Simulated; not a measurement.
# O6WBa2Ni, PBE: a self-consistent calculation at fixed positions

Program: an electronic-structure code (development build), plane waves with its own PAW datasets. The cell is a slab in vacuum. It was generated, and needn't be a real material.

## Input

Lengths are in Å, energies in eV and positions fractional. Keys for the starting density, mixing and convergence are left out.

```yaml
crystal:
  lattice:
    - [5.405042, 0.0, 0.0]
    - [-2.665367, 4.942693, 0.0]
    - [0.0, 0.0, 14.400052]
  atoms:
    - { symbol: O, position: [0.437156, 0.010624, 0.188895] }
    - { symbol: O, position: [0.27201, 0.201116, 0.032018] }
    - { symbol: O, position: [0.740193, 0.690085, 0.049427] }
    - { symbol: O, position: [0.911205, 0.527489, 0.178343] }
    - { symbol: O, position: [0.95504, 0.00794, 0.188764] }
    - { symbol: O, position: [0.2537, 0.708198, 0.046551] }
    - { symbol: W, position: [0.079088, 0.850244, 0.114073] }
    - { symbol: Ba, position: [0.422909, 0.504704, 0.208244] }
    - { symbol: Ba, position: [0.810972, 0.201098, 0.040408] }
    - { symbol: Ni, position: [0.792678, 0.219943, 0.277547] }
kpoints:
  mp_grid: { grid: [4, 4, 1], shift: [0.0, 0.0, 0.0] }
magnetization:
  spin_polarized: false
scf:
  occupations: { method: fermi_dirac }
  lower_state_search: "off"
hamiltonian:
  pseudopotentials: { kind: paw }
  xc: pbe
basis:
  ecutwfc: 420
```

## Result

- Free energy: -31528.7077 eV per cell, -3152.8708 eV per atom (its zero depends on the PAW datasets)
- Energy extrapolated to zero smearing: -31528.5373 eV per cell
- Valence electrons: 88
- k-points at the start of the run: 10
- Spin: not polarised

Electrons near each atom are the smooth valence density's integral over a sphere (radii in Å: O 0.95, W 1.40, Ba 1.40, Ni 1.38). The spheres may overlap, only waves up to 11 Å⁻¹ are summed, and the values aren't ionic charges.

| Atom | Electrons |
|---|---|
| O 1 | 5.64 |
| O 2 | 5.55 |
| O 3 | 5.68 |
| O 4 | 5.80 |
| O 5 | 5.88 |
| O 6 | 5.74 |
| W 7 | 14.32 |
| Ba 8 | 7.41 |
| Ba 9 | 7.46 |
| Ni 10 | 17.19 |

Long-wave Fourier components of the smooth valence density, as its integral over the cell times exp(-iG·r), in electrons:

| h k l | d, Å | Re | Im |
|---|---|---|---|
| 0 0 1 | 14.400 | 43.2 | -58.9 |
| 0 0 2 | 7.200 | -11.2 | -35.7 |
| 0 1 0 | 4.943 | 8.52 | -7.59 |
| 0 0 3 | 4.800 | -1.69 | -0.70 |
| 1 0 0 | 4.757 | 13.6 | 9.98 |
| 1 -1 0 | 4.727 | -11.1 | -3.12 |
| 0 1 1 | 4.675 | -4.68 | 2.15 |
| 0 1 -1 | 4.675 | 13.1 | 14.3 |
| 1 0 1 | 4.517 | 19.0 | -15.2 |
| 1 0 -1 | 4.517 | -4.05 | 3.48 |
| 1 -1 1 | 4.492 | 3.14 | 3.15 |
| 1 -1 -1 | 4.492 | 3.84 | -19.9 |
| 0 1 2 | 4.075 | 12.5 | 9.39 |
| 0 1 -2 | 4.075 | -15.5 | 18.5 |

This state isn't known to be the ground state.
